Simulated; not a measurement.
# BiCdSe2, PBE: a self-consistent calculation at fixed positions

Program: an electronic-structure code (development build), plane waves with its own PAW datasets. The cell is a known structure type with other elements put in, at an estimated volume. It was generated, and needn't be a real material.

## Input

Lengths are in Å, energies in eV and positions fractional. Keys for the starting density, mixing and convergence are left out.

```yaml
crystal:
  lattice:
    - [4.117, 0.0, 0.0]
    - [-2.0585, 3.56543, 0.0]
    - [-2.0585, 1.188473, 7.41097]
  atoms:
    - { symbol: Bi, position: [0.5, 0.5, 0.5] }
    - { symbol: Cd, position: [0.0, 0.0, 0.0] }
    - { symbol: Se, position: [0.23852, 0.76148, 0.71556] }
    - { symbol: Se, position: [0.76148, 0.23852, 0.28444] }
kpoints:
  mp_grid: { grid: [5, 5, 3], shift: [0.0, 0.0, 0.0] }
magnetization:
  spin_polarized: false
scf:
  occupations: { method: fermi_dirac }
  lower_state_search: "off"
hamiltonian:
  pseudopotentials: { kind: paw }
  xc: pbe
basis:
  ecutwfc: 420
```

## Result

- Free energy: -31590.0622 eV per cell, -7897.5156 eV per atom (its zero depends on the PAW datasets)
- Energy extrapolated to zero smearing: -31590.0329 eV per cell
- Valence electrons: 67
- k-points at the start of the run: 24
- Spin: not polarised

Electrons near each atom are the smooth valence density's integral over a sphere (radii in Å: Bi 1.40, Cd 1.40, Se 1.40). The spheres may overlap, only waves up to 11 Å⁻¹ are summed, and the values aren't ionic charges.

| Atom | Electrons |
|---|---|
| Bi 1 | 12.74 |
| Cd 2 | 18.55 |
| Se 3 | 14.97 |
| Se 4 | 14.97 |

Long-wave Fourier components of the smooth valence density, as its integral over the cell times exp(-iG·r), in electrons:

| h k l | d, Å | Re | Im |
|---|---|---|---|
| 0 0 1 | 7.411 | -1.06 | 0.00 |
| 0 0 2 | 3.705 | 2.35 | 0.00 |
| 0 1 0 | 3.520 | 7.38 | 0.00 |
| 1 0 0 | 3.520 | 7.38 | 0.00 |
| 1 -1 -1 | 3.520 | 7.38 | 0.00 |
| 0 1 1 | 3.395 | 0.14 | 0.00 |
| 1 0 -1 | 3.395 | 0.14 | 0.00 |
| 1 -1 0 | 3.395 | 0.14 | 0.00 |
| 0 1 -1 | 3.001 | 42.2 | 0.00 |
| 1 0 1 | 3.001 | 42.2 | 0.00 |
| 1 -1 -2 | 3.001 | 42.2 | 0.00 |
| 0 1 2 | 2.782 | 12.8 | 0.00 |
| 1 0 -2 | 2.782 | 12.8 | 0.00 |
| 1 -1 1 | 2.782 | 12.8 | 0.00 |

This state isn't known to be the ground state.
